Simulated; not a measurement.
# Rb2ScCl6, a composed functional: a self-consistent calculation at fixed positions

Program: an electronic-structure code (development build), plane waves with its own PAW datasets. The cell is a known structure type with other elements put in, at an estimated volume, with no exact symmetry. It was generated, and needn't be a real material.

## Input

Lengths are in Å, energies in eV and positions fractional. Keys for the starting density, mixing and convergence are left out.

```yaml
crystal:
  lattice:
    - [-0.19054739, 5.36238892, 5.02215814]
    - [5.25422665, -0.26218738, 5.09379712]
    - [5.17052835, 5.35032959, -0.17848908]
  atoms:
    - { symbol: Rb, position: [0.251829, 0.241401, 0.256714] }
    - { symbol: Rb, position: [0.755943, 0.736208, 0.754087] }
    - { symbol: Sc, position: [0.013453, 0.995883, 0.01366] }
    - { symbol: Cl, position: [0.231995, 0.734667, 0.22941] }
    - { symbol: Cl, position: [0.201683, 0.740875, 0.796509] }
    - { symbol: Cl, position: [0.755266, 0.210312, 0.762307] }
    - { symbol: Cl, position: [0.755745, 0.239655, 0.237666] }
    - { symbol: Cl, position: [0.237101, 0.241677, 0.768458] }
    - { symbol: Cl, position: [0.773177, 0.798041, 0.218459] }
kpoints:
  mp_grid: { grid: [3, 3, 3], shift: [0.5, 0.0, 0.0] }
magnetization:
  spin_polarized: false
scf:
  occupations: { method: gaussian, width: 0.0494 }
  lower_state_search: "off"
hamiltonian:
  pseudopotentials: { kind: paw }
  xc: { exchange: pbe, correlation: lda }
basis:
  ecutwfc: 420
```

## Result

- Free energy: -15379.7974 eV per cell, -1708.8664 eV per atom (its zero depends on the PAW datasets)
- Energy extrapolated to zero smearing: -15379.7858 eV per cell
- Valence electrons: 71
- k-points at the start of the run: 14
- Spin: not polarised

Electrons near each atom are the smooth valence density's integral over a sphere (radii in Å: Rb 1.40, Sc 1.40, Cl 1.28). The spheres may overlap, only waves up to 11 Å⁻¹ are summed, and the values aren't ionic charges.

| Atom | Electrons |
|---|---|
| Rb 1 | 7.42 |
| Rb 2 | 7.43 |
| Sc 3 | 9.71 |
| Cl 4 | 6.23 |
| Cl 5 | 6.18 |
| Cl 6 | 6.14 |
| Cl 7 | 6.19 |
| Cl 8 | 6.22 |
| Cl 9 | 6.26 |

Long-wave Fourier components of the smooth valence density, as its integral over the cell times exp(-iG·r), in electrons:

| h k l | d, Å | Re | Im |
|---|---|---|---|
| 0 1 0 | 6.280 | 12.0 | 0.08 |
| 1 0 0 | 6.174 | 13.5 | -0.53 |
| 0 0 1 | 6.165 | 14.3 | -0.85 |
| 1 1 1 | 5.890 | 12.0 | -1.19 |
| 1 0 1 | 5.477 | 7.00 | -1.05 |
| 0 1 1 | 5.302 | 6.85 | 0.82 |
| 1 1 0 | 5.142 | 6.85 | 5.13 |
| 1 -1 0 | 3.912 | 9.15 | -0.43 |
| 0 1 -1 | 3.842 | 9.36 | 3.61 |
| 1 0 -1 | 3.733 | 9.91 | -1.16 |
| 1 1 2 | 3.715 | 9.18 | -4.76 |
| 2 1 1 | 3.663 | 8.97 | -1.00 |
| 1 2 1 | 3.651 | 8.55 | 4.26 |
| 1 -1 1 | 3.361 | 6.53 | -0.87 |

This state isn't known to be the ground state.
